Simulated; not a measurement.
# Li2P2H4O4, PBE: a self-consistent calculation at fixed positions

Program: an electronic-structure code (development build), plane waves with its own PAW datasets. The cell matches entry 2014097 of the Crystallography Open Database, at 1.037 times its volume per atom.

## Input

Lengths are in Å, energies in eV and positions fractional. Keys for the starting density, mixing and convergence are left out.

```yaml
crystal:
  lattice:
    - [0.0, 5.375223, 0.0]
    - [4.734684, -2.687612, 0.0]
    - [2.074978, 0.0, -6.289245]
  atoms:
    - { symbol: Li, position: [0.2503, 0.0, 0.0] }
    - { symbol: Li, position: [0.7497, 0.0, 0.0] }
    - { symbol: P, position: [0.80832, 0.61664, 0.73192] }
    - { symbol: P, position: [0.19168, 0.38336, 0.26808] }
    - { symbol: H, position: [0.663, 0.692, 0.581] }
    - { symbol: H, position: [0.971, 0.308, 0.419] }
    - { symbol: H, position: [0.337, 0.308, 0.419] }
    - { symbol: H, position: [0.029, 0.692, 0.581] }
    - { symbol: O, position: [0.9156, 0.8312, 0.8565] }
    - { symbol: O, position: [0.0844, 0.1688, 0.1435] }
    - { symbol: O, position: [0.6438, 0.2876, 0.8444] }
    - { symbol: O, position: [0.3562, 0.7124, 0.1556] }
kpoints:
  mp_grid: { grid: [4, 4, 3], shift: [0.0, 0.0, 0.0] }
magnetization:
  spin_polarized: false
scf:
  occupations: { method: fermi_dirac }
  lower_state_search: "off"
hamiltonian:
  pseudopotentials: { kind: paw }
  xc: pbe
basis:
  ecutwfc: 420
```

## Result

- Free energy: -4260.3417 eV per cell, -355.0285 eV per atom (its zero depends on the PAW datasets)
- Energy extrapolated to zero smearing: -4260.3417 eV per cell
- Valence electrons: 44
- k-points at the start of the run: 17
- Spin: not polarised

Electrons near each atom are the smooth valence density's integral over a sphere (radii in Å: Li 1.40, P 1.39, H 0.66, O 0.95). The spheres may overlap, only waves up to 11 Å⁻¹ are summed, and the values aren't ionic charges.

| Atom | Electrons |
|---|---|
| Li 1 | 3.55 |
| Li 2 | 3.55 |
| P 3 | 8.09 |
| P 4 | 8.09 |
| H 5 | 0.82 |
| H 6 | 0.82 |
| H 7 | 0.82 |
| H 8 | 0.82 |
| O 9 | 5.92 |
| O 10 | 5.92 |
| O 11 | 5.91 |
| O 12 | 5.91 |

Long-wave Fourier components of the smooth valence density, as the integral over the cell of the density times exp(-iG·r), in electrons:

| h k l | d, Å | Re | Im |
|---|---|---|---|
| 0 0 1 | 6.289 | 14.5 | 0.00 |
| 1 -1 0 | 4.614 | 5.60 | 0.00 |
| 1 0 0 | 4.614 | 5.60 | 0.00 |
| 0 1 0 | 4.496 | 1.76 | 0.00 |
| 0 1 1 | 4.361 | 3.87 | 0.00 |
| 1 0 1 | 4.043 | -15.3 | 0.00 |
| 1 -1 -1 | 4.043 | -15.3 | 0.00 |
| 1 -1 1 | 3.464 | 15.8 | 0.00 |
| 1 0 -1 | 3.464 | 15.8 | 0.00 |
| 0 1 -1 | 3.212 | 9.45 | 0.00 |
| 0 0 2 | 3.145 | -3.76 | 0.00 |
| 0 1 2 | 3.067 | 8.79 | 0.00 |
| 1 0 2 | 2.818 | -9.42 | 0.00 |
| 1 -1 -2 | 2.818 | -9.42 | 0.00 |

This state isn't known to be the ground state.
